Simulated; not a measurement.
# BaYb2CoO5, PBE: a self-consistent calculation at fixed positions

Program: an electronic-structure code (development build), plane waves with its own PAW datasets. The cell is a known structure type with other elements put in, at an estimated volume. It was generated, and needn't be a real material.

## Input

Lengths are in Å, energies in eV and positions fractional. Keys for the starting density, mixing and convergence are left out.

```yaml
crystal:
  lattice:
    - [0.0, 5.74440667, 0.0]
    - [3.68622946, 0.0, 0.0]
    - [1.84311473, 2.87220383, -5.69429017]
  atoms:
    - { symbol: Ba, position: [0.0, 0.0, 0.0] }
    - { symbol: Yb, position: [0.7033, 0.2033, 0.5934] }
    - { symbol: Yb, position: [0.2967, 0.7967, 0.4066] }
    - { symbol: Co, position: [0.5, 0.5, 0.0] }
    - { symbol: O, position: [0.5, 0.0, 0.0] }
    - { symbol: O, position: [0.11, 0.353, 0.294] }
    - { symbol: O, position: [0.596, 0.353, 0.294] }
    - { symbol: O, position: [0.89, 0.647, 0.706] }
    - { symbol: O, position: [0.404, 0.647, 0.706] }
kpoints:
  mp_grid: { grid: [4, 5, 3], shift: [0.0, 0.0, 0.5] }
magnetization:
  spin_polarized: true
scf:
  occupations: { method: fermi_dirac, width: 0.0369 }
hamiltonian:
  pseudopotentials: { kind: paw }
  xc: pbe
basis:
  ecutwfc: 420
```

## Result

- Free energy: -41512.3135 eV per cell, -4612.4793 eV per atom (its zero depends on the PAW datasets)
- Energy extrapolated to zero smearing: -41512.2850 eV per cell
- Valence electrons: 105
- k-points at the start of the run: 31
- Spin: collinear
- Total spin moment of the cell: about -0.6 μB

Electrons near each atom are the smooth valence density's integral over a sphere (radii in Å: Ba 1.40, Yb 1.40, Co 1.39, O 0.95). The spheres may overlap, only waves up to 11 Å⁻¹ are summed, and the values aren't ionic charges. The spin moments are the program's own, from other spheres that don't overlap.

| Atom | Electrons | Spin moment, μB |
|---|---|---|
| Ba 1 | 7.38 | 0.00 |
| Yb 2 | 22.17 | 0.62 |
| Yb 3 | 22.17 | 0.62 |
| Co 4 | 17.20 | -1.63 |
| O 5 | 5.78 | -0.11 |
| O 6 | 5.65 | 0.00 |
| O 7 | 5.65 | 0.00 |
| O 8 | 5.65 | 0.00 |
| O 9 | 5.65 | 0.00 |

Long-wave Fourier components of the smooth valence density, as its integral over the cell times exp(-iG·r), in electrons:

| h k l | d, Å | Re | Im |
|---|---|---|---|
| 0 0 1 | 5.694 | -13.2 | 0.00 |
| 1 0 1 | 5.129 | -26.3 | 0.00 |
| 1 0 0 | 5.129 | -26.3 | 0.00 |
| 0 1 0 | 3.507 | -5.73 | 0.00 |
| 0 1 1 | 3.507 | -5.73 | 0.00 |
| 1 0 2 | 3.167 | 13.3 | 0.00 |
| 1 0 -1 | 3.167 | 13.3 | 0.00 |
| 1 1 1 | 3.102 | -21.0 | 0.00 |
| 1 -1 0 | 3.102 | -21.0 | 0.00 |
| 2 0 1 | 2.872 | 34.0 | 0.00 |
| 0 0 2 | 2.847 | 16.9 | 0.00 |
| 1 1 0 | 2.724 | 36.0 | 0.00 |
| 1 -1 -1 | 2.724 | 36.0 | 0.00 |
| 1 1 2 | 2.724 | 36.0 | 0.00 |

This state isn't known to be the ground state.
